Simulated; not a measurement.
# BaEuO3, PBE0: a self-consistent calculation at fixed positions

Program: an electronic-structure code (development build), plane waves with its own PAW datasets. The cell is a known structure type with other elements put in, at an estimated volume. It was generated, and needn't be a real material.

## Input

Lengths are in Å, energies in eV and positions fractional. Keys for the starting density, mixing and convergence are left out.

```yaml
crystal:
  lattice:
    - [4.597317, 0.0, 0.0]
    - [0.0, 4.597317, 0.0]
    - [0.0, 0.0, 4.597317]
  atoms:
    - { symbol: Ba, position: [0.0, 0.0, 0.0] }
    - { symbol: Eu, position: [0.5, 0.5, 0.5], spin: 7.0 }
    - { symbol: O, position: [0.5, 0.5, 0.0] }
    - { symbol: O, position: [0.0, 0.5, 0.5] }
    - { symbol: O, position: [0.5, 0.0, 0.5] }
kpoints:
  mp_grid: { grid: [4, 4, 4], shift: [0, 0, 0] }
magnetization:
  spin_polarized: true
scf:
  occupations: { method: gaussian, width: 0.0253 }
hamiltonian:
  pseudopotentials: { kind: paw }
  xc: pbe0
basis:
  ecutwfc: 420
```

## Result

- Free energy: -16425.9189 eV per cell, -3285.1838 eV per atom (its zero depends on the PAW datasets)
- Energy extrapolated to zero smearing: -16425.9188 eV per cell
- Valence electrons: 45
- k-points at the start of the run: 10
- Spin: collinear
- Total spin moment of the cell: about 5.0 μB

Electrons near each atom are the smooth valence density's integral over a sphere (radii in Å: Ba 1.40, Eu 1.40, O 0.95). The spheres may overlap, only waves up to 11 Å⁻¹ are summed, and the values aren't ionic charges. The spin moments are the program's own, from other spheres that don't overlap.

| Atom | Electrons | Spin moment, μB |
|---|---|---|
| Ba 1 | 7.25 | 0.02 |
| Eu 2 | 14.78 | 5.84 |
| O 3 | 5.60 | -0.26 |
| O 4 | 5.56 | -0.47 |
| O 5 | 5.58 | -0.35 |

Long-wave Fourier components of the smooth valence density, as its integral over the cell times exp(-iG·r), in electrons:

| h k l | d, Å | Re | Im |
|---|---|---|---|
| 0 0 1 | 4.597 | -12.2 | 0.00 |
| 0 1 0 | 4.597 | -12.3 | 0.00 |
| 1 0 0 | 4.597 | -12.4 | 0.00 |
| 0 1 1 | 3.251 | 9.28 | 0.00 |
| 0 1 -1 | 3.251 | 9.28 | 0.00 |
| 1 0 1 | 3.251 | 9.34 | 0.00 |
| 1 0 -1 | 3.251 | 9.34 | 0.00 |
| 1 1 0 | 3.251 | 9.35 | 0.00 |
| 1 -1 0 | 3.251 | 9.29 | 0.00 |
| 1 1 1 | 2.654 | 6.57 | 0.00 |
| 1 1 -1 | 2.654 | 6.57 | 0.00 |
| 1 -1 1 | 2.654 | 6.62 | 0.00 |
| 1 -1 -1 | 2.654 | 6.62 | 0.00 |
| 0 0 2 | 2.299 | 19.6 | 0.00 |

This state isn't known to be the ground state.
